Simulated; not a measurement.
# Tm2P2, PBE +U: a self-consistent calculation at fixed positions

Program: an electronic-structure code (development build), plane waves with its own PAW datasets. The cell is a known structure type with other elements put in, at an estimated volume. It was generated, and needn't be a real material.

## Input

Lengths are in Å, energies in eV and positions fractional. Keys for the starting density, mixing and convergence are left out.

```yaml
crystal:
  lattice:
    - [5.67722016, 2.83861008, 2.83861008]
    - [2.83861008, 5.67722016, 2.83861008]
    - [2.83861008, 2.83861008, 5.67722016]
  atoms:
    - { symbol: Tm, position: [0.0, 0.0, 0.0], spin: 2.0 }
    - { symbol: Tm, position: [0.5, 0.5, 0.5], spin: 2.0 }
    - { symbol: P, position: [0.25, 0.25, 0.25] }
    - { symbol: P, position: [0.75, 0.75, 0.75] }
kpoints:
  mp_grid: { grid: [5, 5, 5], shift: [0.5, 0.5, 0.5] }
magnetization:
  spin_polarized: true
scf:
  occupations: { method: fermi_dirac }
hamiltonian:
  pseudopotentials: { kind: paw }
  xc: pbe
  hubbard:
    projectors: all-electron-ortho-atomic
    sites: [{ species: Tm, l: f, u_eff: 5.34 }]
basis:
  ecutwfc: 420
```

## Result

- Free energy: -27338.4189 eV per cell, -6834.6047 eV per atom (its zero depends on the PAW datasets)
- Energy extrapolated to zero smearing: -27338.3851 eV per cell
- Valence electrons: 56
- k-points at the start of the run: 63 (the crystal's symmetry wasn't imposed)
- Spin: collinear
- Total spin moment of the cell: about 3.8 μB

Electrons near each atom are the smooth valence density's integral over a sphere (radii in Å: Tm 1.40, P 1.39). The spheres may overlap, only waves up to 11 Å⁻¹ are summed, and the values aren't ionic charges. The spin moments are the program's own, from other spheres that don't overlap.

| Atom | Electrons | Spin moment, μB |
|---|---|---|
| Tm 1 | 20.59 | 1.89 |
| Tm 2 | 20.59 | 1.89 |
| P 3 | 4.61 | -0.01 |
| P 4 | 4.61 | -0.01 |

Long-wave Fourier components of the smooth valence density, as its integral over the cell times exp(-iG·r), in electrons:

| h k l | d, Å | Re | Im |
|---|---|---|---|
| 0 1 1 | 3.278 | 28.3 | 0.00 |
| 1 0 1 | 3.278 | 28.3 | 0.00 |
| 1 1 0 | 3.278 | 28.3 | 0.00 |
| 2 2 2 | 3.278 | 28.3 | 0.00 |
| 1 1 2 | 2.839 | 33.4 | 0.00 |
| 1 2 1 | 2.839 | 33.4 | 0.00 |
| 2 1 1 | 2.839 | 33.3 | 0.00 |
| 2 3 3 | 2.007 | 23.6 | 0.00 |
| 1 0 -1 | 2.007 | 23.6 | 0.00 |
| 1 -1 0 | 2.007 | 23.6 | 0.00 |
| 0 1 -1 | 2.007 | 23.6 | 0.00 |
| 3 2 3 | 2.007 | 23.6 | 0.00 |
| 3 3 2 | 2.007 | 23.6 | 0.00 |
| 1 2 3 | 1.712 | 19.5 | 0.00 |

This state isn't known to be the ground state. An open f shell has many self-consistent states, and a run often ends in a higher one.
